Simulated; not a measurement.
# S2Nd2, r2SCAN +U: a self-consistent calculation at fixed positions

Program: an electronic-structure code (development build), plane waves with its own PAW datasets. The cell is strained, with displaced atoms. It was generated, and needn't be a real material.

## Input

Lengths are in Å, energies in eV and positions fractional. Keys for the starting density, mixing and convergence are left out.

```yaml
crystal:
  lattice:
    - [-2.857422, -0.021741, 2.933932]
    - [2.79667, 0.014941, 2.873179]
    - [0.036682, 5.762453, -0.0068]
  atoms:
    - { symbol: S, position: [0.00696, 0.994089, 0.502681] }
    - { symbol: S, position: [0.487728, 0.51404, 0.997027] }
    - { symbol: Nd, position: [0.995829, 0.98915, 0.993779] }
    - { symbol: Nd, position: [0.504042, 0.507112, 0.503825] }
kpoints:
  mp_grid: { grid: [5, 5, 3], shift: [0.5, 0.5, 0.0] }
magnetization:
  spin_polarized: false
scf:
  occupations: { method: fermi_dirac, width: 0.0587 }
hamiltonian:
  pseudopotentials: { kind: paw }
  xc: r2scan
  hubbard:
    projectors: all-electron-ortho-atomic
    sites: [{ species: Nd, l: f, u_eff: 5.22 }]
basis:
  ecutwfc: 500
```

## Result

- Free energy: -16502.6470 eV per cell, -4125.6617 eV per atom (its zero depends on the PAW datasets)
- Energy extrapolated to zero smearing: -16502.6247 eV per cell
- Valence electrons: 40
- k-points at the start of the run: 38
- Spin: not polarised

Electrons near each atom are the smooth valence density's integral over a sphere (radii in Å: S 1.32, Nd 1.40). The spheres may overlap, only waves up to 11 Å⁻¹ are summed, and the values aren't ionic charges.

| Atom | Electrons |
|---|---|
| S 1 | 5.51 |
| S 2 | 5.51 |
| Nd 3 | 11.64 |
| Nd 4 | 11.64 |

Eigenvalues of the Hubbard occupation matrices (for one spin):

- Nd 3 4f: 0.00 0.00 0.00 0.01 0.01 0.82 0.98
- Nd 4 4f: 0.00 0.00 0.00 0.01 0.01 0.82 0.98

Long-wave Fourier components of the smooth valence density, as its integral over the cell times exp(-iG·r), in electrons:

| h k l | d, Å | Re | Im |
|---|---|---|---|
| 0 0 1 | 5.762 | -0.01 | 0.88 |
| 1 0 0 | 4.094 | 0.01 | -0.02 |
| 0 1 0 | 4.008 | 0.00 | 1.50 |
| 1 0 -1 | 3.354 | 8.68 | -0.21 |
| 1 0 1 | 3.320 | 8.60 | 0.01 |
| 0 1 1 | 3.302 | 8.53 | 0.44 |
| 0 1 -1 | 3.279 | 8.59 | 0.23 |
| 1 1 0 | 2.903 | 17.8 | 0.11 |
| 0 0 2 | 2.881 | 17.7 | 0.20 |
| 1 -1 0 | 2.826 | 17.1 | 0.07 |
| 1 1 -1 | 2.595 | 0.00 | 0.45 |
| 1 1 1 | 2.590 | -0.02 | 1.30 |
| 1 -1 -1 | 2.550 | -0.03 | -0.26 |
| 1 -1 1 | 2.525 | -0.02 | 0.55 |

A later search on this cell and these settings reached a state 1.4 meV per atom lower, so the state above isn't the ground state.
